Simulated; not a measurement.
# Zn2K2Si2, PBE: a self-consistent calculation at fixed positions

Program: an electronic-structure code (development build), plane waves with its own PAW datasets. The cell is a known structure type with other elements put in, at an estimated volume. It was generated, and needn't be a real material.

## Input

Lengths are in Å, energies in eV and positions fractional. Keys for the starting density, mixing and convergence are left out.

```yaml
crystal:
  lattice:
    - [4.581309, 0.0, 0.0]
    - [0.0, 4.581309, 0.0]
    - [0.0, 0.0, 7.72838]
  atoms:
    - { symbol: Zn, position: [0.75, 0.25, 0.5] }
    - { symbol: Zn, position: [0.25, 0.75, 0.5] }
    - { symbol: K, position: [0.25, 0.25, 0.153] }
    - { symbol: K, position: [0.75, 0.75, 0.847] }
    - { symbol: Si, position: [0.25, 0.25, 0.721] }
    - { symbol: Si, position: [0.75, 0.75, 0.279] }
kpoints:
  mp_grid: { grid: [4, 4, 3], shift: [0.0, 0.0, 0.0] }
magnetization:
  spin_polarized: false
scf:
  occupations: { method: gaussian, width: 0.0461 }
  lower_state_search: "off"
hamiltonian:
  pseudopotentials: { kind: paw }
  xc: pbe
basis:
  ecutwfc: 420
```

## Result

- Free energy: -10983.9254 eV per cell, -1830.6542 eV per atom (its zero depends on the PAW datasets)
- Energy extrapolated to zero smearing: -10983.9228 eV per cell
- Valence electrons: 50
- k-points at the start of the run: 12
- Spin: not polarised

Electrons near each atom are the smooth valence density's integral over a sphere (radii in Å: Zn 1.40, K 1.40, Si 1.40). The spheres may overlap, only waves up to 11 Å⁻¹ are summed, and the values aren't ionic charges.

| Atom | Electrons |
|---|---|
| Zn 1 | 10.98 |
| Zn 2 | 10.98 |
| K 3 | 7.85 |
| K 4 | 7.85 |
| Si 5 | 2.90 |
| Si 6 | 2.90 |

Long-wave Fourier components of the smooth valence density, as its integral over the cell times exp(-iG·r), in electrons:

| h k l | d, Å | Re | Im |
|---|---|---|---|
| 0 0 1 | 7.728 | -14.6 | 0.00 |
| 0 1 1 | 3.941 | -6.34 | 0.00 |
| 0 1 -1 | 3.941 | 6.34 | 0.00 |
| 1 0 1 | 3.941 | -6.34 | 0.00 |
| 1 0 -1 | 3.941 | 6.34 | 0.00 |
| 0 0 2 | 3.864 | 11.1 | 0.00 |
| 1 1 0 | 3.240 | 4.19 | 0.00 |
| 1 -1 0 | 3.240 | -4.19 | 0.00 |
| 1 1 1 | 2.988 | -22.2 | 0.00 |
| 1 1 -1 | 2.988 | -22.2 | 0.00 |
| 1 -1 1 | 2.988 | 22.2 | 0.00 |
| 1 -1 -1 | 2.988 | 22.2 | 0.00 |
| 0 1 2 | 2.954 | -9.96 | 0.00 |
| 0 1 -2 | 2.954 | 9.96 | 0.00 |

This state isn't known to be the ground state.
